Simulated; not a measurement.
# As2I6, PBE: a self-consistent calculation at fixed positions

Program: an electronic-structure code (development build), plane waves with its own PAW datasets. The cell is strained, with displaced atoms. It was generated, and needn't be a real material.

## Input

Lengths are in Å, energies in eV and positions fractional. Keys for the starting density, mixing and convergence are left out.

```yaml
crystal:
  lattice:
    - [3.134697, -2.466655, -5.776627]
    - [-0.117164, 4.270446, -5.958961]
    - [4.92177, 6.551337, -0.14513]
  atoms:
    - { symbol: As, position: [0.187578, 0.587914, 0.596492] }
    - { symbol: As, position: [0.817304, 0.409878, 0.392411] }
    - { symbol: I, position: [0.451641, 0.802392, 0.244299] }
    - { symbol: I, position: [0.757175, 0.162905, 0.252785] }
    - { symbol: I, position: [0.087382, 0.48946, 0.242382] }
    - { symbol: I, position: [0.57983, 0.191375, 0.732714] }
    - { symbol: I, position: [0.243347, 0.8073, 0.743744] }
    - { symbol: I, position: [0.941844, 0.478602, 0.756078] }
kpoints:
  mp_grid: { grid: [3, 3, 3], shift: [0.5, 0.5, 0.0] }
magnetization:
  spin_polarized: false
scf:
  occupations: { method: fermi_dirac }
  lower_state_search: "off"
hamiltonian:
  pseudopotentials: { kind: paw }
  xc: pbe
basis:
  ecutwfc: 420
```

## Result

- Free energy: -54790.2959 eV per cell, -6848.7870 eV per atom (its zero depends on the PAW datasets)
- Energy extrapolated to zero smearing: -54790.2959 eV per cell
- Valence electrons: 132
- k-points at the start of the run: 14
- Spin: not polarised

Electrons near each atom are the smooth valence density's integral over a sphere (radii in Å: As 1.40, I 1.40). The spheres may overlap, only waves up to 11 Å⁻¹ are summed, and the values aren't ionic charges.

| Atom | Electrons |
|---|---|
| As 1 | 14.02 |
| As 2 | 13.98 |
| I 3 | 15.10 |
| I 4 | 15.04 |
| I 5 | 15.14 |
| I 6 | 15.07 |
| I 7 | 15.08 |
| I 8 | 15.16 |

Long-wave Fourier components of the smooth valence density, as its integral over the cell times exp(-iG·r), in electrons:

| h k l | d, Å | Re | Im |
|---|---|---|---|
| 0 0 1 | 6.960 | -22.5 | -0.85 |
| 0 1 1 | 6.220 | 9.80 | 0.09 |
| 1 0 0 | 6.010 | 11.0 | 0.13 |
| 1 1 0 | 5.849 | 6.54 | 2.12 |
| 0 1 0 | 5.539 | -28.0 | -1.68 |
| 1 0 -1 | 5.319 | -25.1 | -1.82 |
| 1 1 1 | 5.310 | -23.7 | 0.95 |
| 0 1 2 | 4.069 | 11.3 | 0.44 |
| 1 0 1 | 4.039 | 11.3 | 1.42 |
| 1 1 -1 | 3.945 | 12.1 | -5.01 |
| 1 -1 -1 | 3.737 | -15.2 | 5.13 |
| 1 2 1 | 3.656 | -12.2 | -3.70 |
| 0 1 -1 | 3.522 | 18.3 | 2.06 |
| 2 1 0 | 3.508 | -10.2 | 1.66 |

This state isn't known to be the ground state.
